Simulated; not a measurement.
# N4O12C4H4, r2SCAN: a self-consistent calculation at fixed positions

Program: an electronic-structure code (development build), plane waves with its own PAW datasets. The cell is a slab in vacuum. It was generated, and needn't be a real material.

## Input

Lengths are in Å, energies in eV and positions fractional. Keys for the starting density, mixing and convergence are left out.

```yaml
crystal:
  lattice:
    - [4.889621, 0.0, 0.0]
    - [-0.016639, -3.351626, 0.0]
    - [0.0, 0.0, 27.67574032]
  atoms:
    - { symbol: "N", position: [0.685596, 0.081587, 0.45988822] }
    - { symbol: "N", position: [0.122869, 0.528815, 0.68250224] }
    - { symbol: "N", position: [0.746769, 0.370012, 0.31735047] }
    - { symbol: "N", position: [0.175477, 0.829498, 0.53876124] }
    - { symbol: O, position: [0.183338, 0.301848, 0.47182929] }
    - { symbol: O, position: [0.611973, 0.756335, 0.69287181] }
    - { symbol: O, position: [0.252612, 0.151816, 0.30712819] }
    - { symbol: O, position: [0.68922, 0.610745, 0.52780512] }
    - { symbol: O, position: [0.998647, 0.566015, 0.42280318] }
    - { symbol: O, position: [0.44888, 0.031151, 0.64289358] }
    - { symbol: O, position: [0.42395, 0.892627, 0.3555509] }
    - { symbol: O, position: [0.867329, 0.355026, 0.57678686] }
    - { symbol: O, position: [0.384168, 0.570402, 0.42333116] }
    - { symbol: O, position: [0.822095, 0.02491, 0.6448422] }
    - { symbol: O, position: [0.052757, 0.895788, 0.35296605] }
    - { symbol: O, position: [0.485158, 0.357144, 0.57577883] }
    - { symbol: C, position: [0.201287, 0.471404, 0.44050937] }
    - { symbol: C, position: [0.629561, 0.93764, 0.66133449] }
    - { symbol: C, position: [0.237032, 0.991554, 0.33806389] }
    - { symbol: C, position: [0.672923, 0.441077, 0.55844799] }
    - { symbol: H, position: [0.049788, 0.712013, 0.39935495] }
    - { symbol: H, position: [0.481334, 0.166303, 0.62151021] }
    - { symbol: H, position: [0.384015, 0.755203, 0.37901777] }
    - { symbol: H, position: [0.825624, 0.217357, 0.60115528] }
kpoints:
  mp_grid: { grid: [4, 5, 1], shift: [0.0, 0.0, 0.0] }
magnetization:
  spin_polarized: false
scf:
  occupations: { method: fermi_dirac }
  lower_state_search: "off"
hamiltonian:
  pseudopotentials: { kind: paw }
  xc: r2scan
efield:
  axis: 3
  dipole_correction: true
  amplitude: 0.066
basis:
  ecutwfc: 500
```

## Result

- Free energy: -9351.3620 eV per cell, -389.6401 eV per atom (its zero depends on the PAW datasets)
- Energy extrapolated to zero smearing: -9350.9730 eV per cell
- Valence electrons: 112
- k-points at the start of the run: 11
- Spin: not polarised

Electrons near each atom are the smooth valence density's integral over a sphere (radii in Å: N 1.02, O 0.95, C 1.06, H 0.66). The spheres may overlap, only waves up to 11 Å⁻¹ are summed, and the values aren't ionic charges.

| Atom | Electrons |
|---|---|
| N 1 | 3.95 |
| N 2 | 3.94 |
| N 3 | 3.95 |
| N 4 | 3.95 |
| O 5 | 6.36 |
| O 6 | 6.28 |
| O 7 | 6.42 |
| O 8 | 6.40 |
| O 9 | 6.52 |
| O 10 | 6.78 |
| O 11 | 6.70 |
| O 12 | 6.60 |
| O 13 | 6.41 |
| O 14 | 6.37 |
| O 15 | 6.46 |
| O 16 | 6.39 |
| C 17 | 9.05 |
| C 18 | 9.23 |
| C 19 | 9.72 |
| C 20 | 9.29 |
| H 21 | 1.52 |
| H 22 | 1.87 |
| H 23 | 1.65 |
| H 24 | 1.56 |

Long-wave Fourier components of the smooth valence density, as its integral over the cell times exp(-iG·r), in electrons:

| h k l | d, Å | Re | Im |
|---|---|---|---|
| 0 0 1 | 27.676 | -80.1 | -0.22 |
| 0 0 2 | 13.838 | 14.9 | 0.11 |
| 0 0 3 | 9.225 | 26.3 | 0.25 |
| 0 0 4 | 6.919 | -20.2 | -0.43 |
| 0 0 5 | 5.535 | -5.72 | 0.14 |
| 1 0 0 | 4.890 | -6.23 | -2.75 |
| 1 0 1 | 4.815 | -14.6 | -6.39 |
| 1 0 -1 | 4.815 | 21.2 | 9.11 |
| 0 0 6 | 4.613 | 13.0 | 0.35 |
| 1 0 2 | 4.610 | 24.5 | 10.8 |
| 1 0 -2 | 4.610 | -19.9 | -8.19 |
| 1 0 3 | 4.320 | -18.2 | -7.82 |
| 1 0 -3 | 4.320 | 8.28 | 2.95 |
| 1 0 4 | 3.993 | 5.64 | 1.99 |

This state isn't known to be the ground state.
